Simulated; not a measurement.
# KYbSe2, revPBE with spin-orbit coupling: a self-consistent calculation at fixed positions

Program: an electronic-structure code (development build), plane waves with its own PAW datasets. The cell is strained, with displaced atoms. It was generated, and needn't be a real material.

## Input

Lengths are in Å, energies in eV and positions fractional. Keys for the starting density, mixing and convergence are left out.

```yaml
crystal:
  lattice:
    - [1.995051, 3.53884, 0.040117]
    - [-2.14081, 3.622994, 0.007353]
    - [-2.031927, 1.286151, 7.532695]
  atoms:
    - { symbol: K, position: [0.493831, 0.999818, 0.502119] }
    - { symbol: Yb, position: [0.99628, 0.996011, 0.999154], spin: 1, spin_axis: [-0.25697, 0.16265, 0.95263] }
    - { symbol: Se, position: [0.285631, 0.459557, 0.796193] }
    - { symbol: Se, position: [0.736396, 0.539627, 0.2071] }
kpoints:
  mp_grid: { grid: [5, 5, 3], shift: [0.5, 0.5, 0.0] }
magnetization:
  noncollinear: true
  spin_orbit: true
scf:
  occupations: { method: fermi_dirac }
hamiltonian:
  pseudopotentials: { kind: paw_fr }
  xc: revpbe
basis:
  ecutwfc: 420
```

## Result

- Free energy: -26313.6451 eV per cell, -6578.4113 eV per atom (its zero depends on the PAW datasets)
- Energy extrapolated to zero smearing: -26313.5391 eV per cell
- Valence electrons: 65
- k-points at the start of the run: 75
- Spin: spinor wavefunctions
- Total spin moment of the cell: about (0.0, 0.0, 0.1) μB

Electrons near each atom are the smooth valence density's integral over a sphere (radii in Å: K 1.40, Yb 1.40, Se 1.40). The spheres may overlap, only waves up to 11 Å⁻¹ are summed, and the values aren't ionic charges. The spin moments are the program's own, under a smooth weight round each atom that overlaps its neighbours', so an atom can show some of a neighbour's spin and they needn't add up to the total.

| Atom | Electrons | Spin moment (x, y, z), μB |
|---|---|---|
| K 1 | 7.87 | 0.00, 0.00, 0.00 |
| Yb 2 | 21.94 | 0.00, 0.01, 0.07 |
| Se 3 | 15.12 | 0.00, 0.00, 0.00 |
| Se 4 | 15.11 | 0.00, 0.00, 0.00 |

Long-wave Fourier components of the smooth valence density, as the integral over the cell of the density times exp(-iG·r), in electrons:

| h k l | d, Å | Re | Im |
|---|---|---|---|
| 0 0 1 | 7.540 | 22.5 | 0.13 |
| 0 0 2 | 3.770 | 3.19 | 0.47 |
| 0 1 1 | 3.594 | 11.4 | 0.62 |
| 1 1 0 | 3.527 | 9.66 | 0.80 |
| 1 0 0 | 3.486 | 8.26 | 0.45 |
| 0 1 0 | 3.476 | 0.19 | 0.39 |
| 1 1 1 | 3.425 | -0.10 | 2.90 |
| 1 0 -1 | 3.339 | -0.30 | 1.97 |
| 0 1 2 | 3.053 | 42.8 | 0.07 |
| 1 0 1 | 3.015 | 41.3 | -0.99 |
| 1 1 -1 | 3.005 | 41.8 | -0.17 |
| 0 1 -1 | 2.848 | 0.32 | 0.11 |
| 1 1 2 | 2.826 | 1.62 | 1.70 |
| 1 0 -2 | 2.749 | 2.76 | 0.30 |

This state isn't known to be the ground state.
